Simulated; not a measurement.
# Si6Mo3, a composed functional: a self-consistent calculation at fixed positions

Program: an electronic-structure code (development build), plane waves with its own PAW datasets. The cell is a known structure type with other elements put in, at an estimated volume. It was generated, and needn't be a real material.

## Input

Lengths are in Å, energies in eV and positions fractional. Keys for the starting density, mixing and convergence are left out.

```yaml
crystal:
  lattice:
    - [4.725747, 0.0, 0.0]
    - [-2.362873, 4.092621, 0.0]
    - [0.0, 0.0, 6.495191]
  atoms:
    - { symbol: Si, position: [0.167, 0.334, 0.0] }
    - { symbol: Si, position: [0.833, 0.167, 0.66667] }
    - { symbol: Si, position: [0.666, 0.833, 0.33333] }
    - { symbol: Si, position: [0.833, 0.666, 0.0] }
    - { symbol: Si, position: [0.167, 0.833, 0.66667] }
    - { symbol: Si, position: [0.334, 0.167, 0.33333] }
    - { symbol: Mo, position: [0.5, 0.0, 0.0] }
    - { symbol: Mo, position: [0.5, 0.5, 0.66667] }
    - { symbol: Mo, position: [0.0, 0.5, 0.33333] }
kpoints:
  mp_grid: { grid: [5, 5, 3], shift: [0.0, 0.0, 0.5] }
magnetization:
  spin_polarized: false
scf:
  occupations: { method: fermi_dirac }
  lower_state_search: "off"
hamiltonian:
  pseudopotentials: { kind: paw }
  xc: { exchange: rpw86, correlation: lyp }
basis:
  ecutwfc: 420
```

## Result

- Free energy: -18874.8493 eV per cell, -2097.2055 eV per atom (its zero depends on the PAW datasets)
- Energy extrapolated to zero smearing: -18874.8310 eV per cell
- Valence electrons: 66
- k-points at the start of the run: 10
- Spin: not polarised

Electrons near each atom are the smooth valence density's integral over a sphere (radii in Å: Si 1.40, Mo 1.40). The spheres may overlap, only waves up to 11 Å⁻¹ are summed, and the values aren't ionic charges.

| Atom | Electrons |
|---|---|
| Si 1 | 3.72 |
| Si 2 | 3.72 |
| Si 3 | 3.72 |
| Si 4 | 3.72 |
| Si 5 | 3.72 |
| Si 6 | 3.72 |
| Mo 7 | 12.92 |
| Mo 8 | 12.92 |
| Mo 9 | 12.92 |

Long-wave Fourier components of the smooth valence density, as its integral over the cell times exp(-iG·r), in electrons:

| h k l | d, Å | Re | Im |
|---|---|---|---|
| 0 1 0 | 4.093 | -8.00 | 0.00 |
| 1 0 0 | 4.093 | -8.00 | 0.00 |
| 1 -1 0 | 4.093 | -8.00 | 0.00 |
| 0 1 1 | 3.463 | 14.7 | 0.00 |
| 0 1 -1 | 3.463 | 14.7 | 0.00 |
| 1 0 1 | 3.463 | -7.35 | -12.7 |
| 1 0 -1 | 3.463 | -7.35 | 12.7 |
| 1 -1 1 | 3.463 | -7.35 | 12.7 |
| 1 -1 -1 | 3.463 | -7.35 | -12.7 |
| 0 1 2 | 2.544 | 11.5 | 0.00 |
| 0 1 -2 | 2.544 | 11.5 | 0.00 |
| 1 0 2 | 2.544 | -5.76 | 9.97 |
| 1 0 -2 | 2.544 | -5.76 | -9.97 |
| 1 -1 2 | 2.544 | -5.76 | -9.97 |

This state isn't known to be the ground state.
